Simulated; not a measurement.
# SbBi2O2, PBE with spin-orbit coupling: a self-consistent calculation at fixed positions

Program: an electronic-structure code (development build), plane waves with its own PAW datasets. The cell is a known structure type with other elements put in, at an estimated volume. It was generated, and needn't be a real material.

## Input

Lengths are in Å, energies in eV and positions fractional. Keys for the starting density, mixing and convergence are left out.

```yaml
crystal:
  lattice:
    - [0.0, 3.891232, 0.0]
    - [3.891232, 0.0, 0.0]
    - [1.945616, 1.945616, -6.106864]
  atoms:
    - { symbol: Sb, position: [0.0, 0.0, 0.0] }
    - { symbol: Bi, position: [0.353, 0.353, 0.294] }
    - { symbol: Bi, position: [0.647, 0.647, 0.706] }
    - { symbol: O, position: [0.5, 0.0, 0.0] }
    - { symbol: O, position: [0.0, 0.5, 0.0] }
kpoints:
  mp_grid: { grid: [5, 5, 3], shift: [0.0, 0.0, 0.5] }
magnetization:
  noncollinear: true
  spin_orbit: true
scf:
  occupations: { method: fermi_dirac }
hamiltonian:
  pseudopotentials: { kind: paw_fr }
  xc: pbe
basis:
  ecutwfc: 420
```

## Result

- Free energy: -32492.3094 eV per cell, -6498.4619 eV per atom (its zero depends on the PAW datasets)
- Energy extrapolated to zero smearing: -32492.2611 eV per cell
- Valence electrons: 57
- k-points at the start of the run: 24
- Spin: spinor wavefunctions, with every site's spin moment under 0.01 μB

Electrons near each atom are the smooth valence density's integral over a sphere (radii in Å: Sb 1.40, Bi 1.40, O 0.95). The spheres may overlap, only waves up to 11 Å⁻¹ are summed, and the values aren't ionic charges.

| Atom | Electrons |
|---|---|
| Sb 1 | 13.97 |
| Bi 2 | 12.78 |
| Bi 3 | 12.78 |
| O 4 | 5.84 |
| O 5 | 5.84 |

Long-wave Fourier components of the smooth valence density, as its integral over the cell times exp(-iG·r), in electrons:

| h k l | d, Å | Re | Im |
|---|---|---|---|
| 0 0 1 | 6.107 | 17.0 | 0.00 |
| 0 1 0 | 3.708 | -1.24 | 0.00 |
| 0 1 1 | 3.708 | -1.24 | 0.00 |
| 1 0 0 | 3.708 | -1.24 | 0.00 |
| 1 0 1 | 3.708 | -1.24 | 0.00 |
| 0 0 2 | 3.053 | 4.10 | 0.00 |
| 0 1 2 | 2.813 | 22.0 | 0.00 |
| 0 1 -1 | 2.813 | 22.0 | 0.00 |
| 1 0 2 | 2.813 | 22.0 | 0.00 |
| 1 0 -1 | 2.813 | 22.0 | 0.00 |
| 1 1 1 | 2.752 | 14.1 | 0.00 |
| 1 -1 0 | 2.752 | 14.1 | 0.00 |
| 1 1 0 | 2.509 | -3.73 | 0.00 |
| 1 1 2 | 2.509 | -3.73 | 0.00 |

This state isn't known to be the ground state.
